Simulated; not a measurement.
# Ti3Se6Ni, r2SCAN: a self-consistent calculation at fixed positions

Program: an electronic-structure code (development build), plane waves with its own PAW datasets. The cell is a known structure type with other elements put in, then strained and with its atoms displaced. It was generated, and needn't be a real material.

## Input

Lengths are in Å, energies in eV and positions fractional. Keys for the starting density, mixing and convergence are left out.

```yaml
crystal:
  lattice:
    - [6.169009, 0.009038, 0.018946]
    - [-3.076678, 5.376364, 0.003653]
    - [-3.063659, 1.803698, 5.908993]
  atoms:
    - { symbol: Ti, position: [0.35683, 0.666864, 0.014543] }
    - { symbol: Ti, position: [0.653062, 0.308174, 0.009167] }
    - { symbol: Se, position: [0.609438, 0.785148, 0.721985] }
    - { symbol: Se, position: [0.259891, 0.117929, 0.760928] }
    - { symbol: Se, position: [0.902647, 0.415354, 0.722485] }
    - { symbol: Se, position: [0.407556, 0.222153, 0.272733] }
    - { symbol: Se, position: [0.755838, 0.933159, 0.25255] }
    - { symbol: Se, position: [0.094951, 0.593269, 0.251426] }
    - { symbol: Ti, position: [0.997016, 0.968525, 0.997693] }
    - { symbol: Ni, position: [0.510111, 0.523301, 0.502562] }
kpoints:
  mp_grid: { grid: [4, 4, 3], shift: [0.5, 0.0, 0.5] }
magnetization:
  spin_polarized: false
scf:
  occupations: { method: fermi_dirac }
  lower_state_search: "off"
hamiltonian:
  pseudopotentials: { kind: paw }
  xc: r2scan
basis:
  ecutwfc: 500
```

## Result

- Free energy: -46237.6850 eV per cell, -4623.7685 eV per atom (its zero depends on the PAW datasets)
- Energy extrapolated to zero smearing: -46237.6005 eV per cell
- Valence electrons: 150
- k-points at the start of the run: 24
- Spin: not polarised

Electrons near each atom are the smooth valence density's integral over a sphere (radii in Å: Ti 1.40, Se 1.40, Ni 1.38). The spheres may overlap, only waves up to 11 Å⁻¹ are summed, and the values aren't ionic charges.

| Atom | Electrons |
|---|---|
| Ti 1 | 10.78 |
| Ti 2 | 11.03 |
| Se 3 | 15.17 |
| Se 4 | 15.30 |
| Se 5 | 15.07 |
| Se 6 | 15.12 |
| Se 7 | 15.27 |
| Se 8 | 15.26 |
| Ti 9 | 11.11 |
| Ni 10 | 17.69 |

Long-wave Fourier components of the smooth valence density, as its integral over the cell times exp(-iG·r), in electrons:

| h k l | d, Å | Re | Im |
|---|---|---|---|
| 0 0 1 | 5.914 | 7.65 | -1.39 |
| 0 1 0 | 5.142 | -9.92 | 0.42 |
| 1 0 0 | 5.141 | -17.8 | 2.96 |
| 1 -1 -1 | 5.114 | -14.4 | -7.76 |
| 0 1 1 | 4.611 | 21.3 | -2.66 |
| 1 -1 0 | 4.584 | 15.0 | 0.86 |
| 1 0 -1 | 4.571 | 19.5 | -3.32 |
| 1 0 1 | 3.430 | 10.2 | -2.91 |
| 0 1 -1 | 3.414 | 14.3 | 0.20 |
| 1 -1 -2 | 3.409 | 7.71 | -5.05 |
| 1 1 0 | 3.105 | -2.12 | 3.49 |
| 1 -2 -1 | 3.097 | 5.51 | -3.39 |
| 2 -1 -1 | 3.084 | 4.40 | -1.83 |
| 0 1 2 | 2.969 | -10.4 | 10.9 |

This state isn't known to be the ground state.
